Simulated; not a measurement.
# Li2O3RbF6CrHg, PBE: a self-consistent calculation at fixed positions

Program: an electronic-structure code (development build), plane waves with its own PAW datasets. The cell is a stack of two films. It was generated, and needn't be a real material.

## Input

Lengths are in Å, energies in eV and positions fractional. Keys for the starting density, mixing and convergence are left out.

```yaml
crystal:
  lattice:
    - [5.191208, 0.00772, -0.102424]
    - [-2.212216, -4.206184, 0.004526]
    - [-0.166139, 0.077774, 8.408947]
  atoms:
    - { symbol: Li, position: [0.540787, 0.591662, 0.114884] }
    - { symbol: Li, position: [0.929029, 0.283585, 0.097169] }
    - { symbol: O, position: [0.239231, 0.419543, 0.320159] }
    - { symbol: O, position: [0.945016, 0.79805, 0.112986] }
    - { symbol: O, position: [0.543966, 0.099413, 0.110148] }
    - { symbol: Rb, position: [0.249422, 0.934579, 0.318635] }
    - { symbol: F, position: [0.162111, 0.423594, 0.944338] }
    - { symbol: F, position: [0.485077, 0.11039, 0.937644] }
    - { symbol: F, position: [0.867918, 0.789983, 0.925929] }
    - { symbol: F, position: [0.824557, 0.100033, 0.625248] }
    - { symbol: F, position: [0.526193, 0.440204, 0.619066] }
    - { symbol: F, position: [0.153863, 0.75851, 0.628587] }
    - { symbol: Cr, position: [0.837924, 0.433894, 0.52148] }
    - { symbol: Hg, position: [0.510825, 0.790144, 0.78806] }
kpoints:
  mp_grid: { grid: [4, 4, 2], shift: [0.0, 0.0, 0.5] }
magnetization:
  spin_polarized: false
scf:
  occupations: { method: fermi_dirac }
  lower_state_search: "off"
hamiltonian:
  pseudopotentials: { kind: paw }
  xc: pbe
basis:
  ecutwfc: 420
```

## Result

- Free energy: -27407.9293 eV per cell, -1957.7092 eV per atom (its zero depends on the PAW datasets)
- Energy extrapolated to zero smearing: -27407.7412 eV per cell
- Valence electrons: 109
- k-points at the start of the run: 16
- Spin: not polarised

Electrons near each atom are the smooth valence density's integral over a sphere (radii in Å: Li 1.40, O 0.95, Rb 1.40, F 0.96, Cr 1.40, Hg 1.40). The spheres may overlap, only waves up to 11 Å⁻¹ are summed, and the values aren't ionic charges.

| Atom | Electrons |
|---|---|
| Li 1 | 3.17 |
| Li 2 | 4.16 |
| O 3 | 5.45 |
| O 4 | 5.50 |
| O 5 | 5.62 |
| Rb 6 | 7.77 |
| F 7 | 6.70 |
| F 8 | 6.73 |
| F 9 | 6.63 |
| F 10 | 6.74 |
| F 11 | 6.70 |
| F 12 | 6.72 |
| Cr 13 | 13.94 |
| Hg 14 | 18.67 |

Long-wave Fourier components of the smooth valence density, as its integral over the cell times exp(-iG·r), in electrons:

| h k l | d, Å | Re | Im |
|---|---|---|---|
| 0 0 1 | 8.403 | 3.12 | 18.7 |
| 1 0 0 | 4.588 | -8.04 | 3.67 |
| 1 -1 0 | 4.237 | -12.8 | 3.17 |
| 0 1 0 | 4.202 | -2.00 | 10.5 |
| 0 0 2 | 4.202 | 5.35 | -7.14 |
| 1 0 -1 | 4.103 | 2.06 | 9.71 |
| 1 0 1 | 3.955 | -18.0 | -15.9 |
| 1 -1 -1 | 3.817 | 22.0 | 10.2 |
| 0 1 -1 | 3.787 | 26.7 | 7.06 |
| 1 -1 1 | 3.751 | -6.65 | 3.55 |
| 0 1 1 | 3.731 | 0.54 | 7.27 |
| 1 0 -2 | 3.168 | 2.04 | 18.1 |
| 1 0 2 | 3.033 | 29.9 | 6.03 |
| 1 -1 -2 | 3.016 | 4.33 | -19.7 |

This state isn't known to be the ground state.
